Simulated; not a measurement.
# Mo, r2SCAN: a self-consistent calculation at fixed positions

Program: an electronic-structure code (development build), plane waves with its own PAW datasets. The system is an isolated atom, molecule or cluster in a periodic box.

## Input

Lengths are in Å, energies in eV and positions fractional. Keys for the starting density, mixing and convergence are left out.

```yaml
crystal:
  lattice:
    - [8.564466, 0.0, 0.0]
    - [0.0, 8.556162, 0.0]
    - [0.0, 0.0, 8.737839]
  atoms:
    - { symbol: Mo, position: [0.5, 0.5, 0.5], spin: 2.0 }
kpoints:
  mp_grid: { grid: [1, 1, 1], shift: [0.0, 0.0, 0.0] }
magnetization:
  spin_polarized: true
scf:
  occupations: { method: cold, width: 0.108 }
  lower_state_search: "off"
hamiltonian:
  pseudopotentials: { kind: paw }
  xc: r2scan
basis:
  ecutwfc: 500
```

## Result

- Free energy: -4961.9926 eV per cell, -4961.9926 eV per atom (its zero depends on the PAW datasets)
- Valence electrons: 14
- Spin: collinear
- Total spin moment of the cell: about 6.0 μB

Electrons near each atom are the smooth valence density's integral over a sphere (radii in Å: Mo 1.40). The spheres may overlap, only waves up to 11 Å⁻¹ are summed, and the values aren't ionic charges. The spin moments are the program's own, from other spheres that don't overlap.

| Atom | Electrons | Spin moment, μB |
|---|---|---|
| Mo 1 | 12.25 | 5.98 |

Long-wave Fourier components of the smooth valence density, as its integral over the cell times exp(-iG·r), in electrons:

| h k l | d, Å | Re | Im |
|---|---|---|---|
| 0 0 1 | 8.738 | -12.9 | 0.00 |
| 1 0 0 | 8.565 | -12.8 | 0.00 |
| 0 1 0 | 8.556 | -12.8 | 0.00 |
| 1 0 1 | 6.116 | 11.9 | 0.00 |
| 1 0 -1 | 6.116 | 11.9 | 0.00 |
| 0 1 1 | 6.113 | 11.9 | 0.00 |
| 0 1 -1 | 6.113 | 11.9 | 0.00 |
| 1 1 0 | 6.053 | 11.8 | 0.00 |
| 1 -1 0 | 6.053 | 11.8 | 0.00 |
| 1 1 1 | 4.976 | -11.0 | 0.00 |
| 1 1 -1 | 4.976 | -11.0 | 0.00 |
| 1 -1 1 | 4.976 | -11.0 | 0.00 |
| 1 -1 -1 | 4.976 | -11.0 | 0.00 |
| 0 0 2 | 4.369 | 10.3 | 0.00 |

This state isn't known to be the ground state.
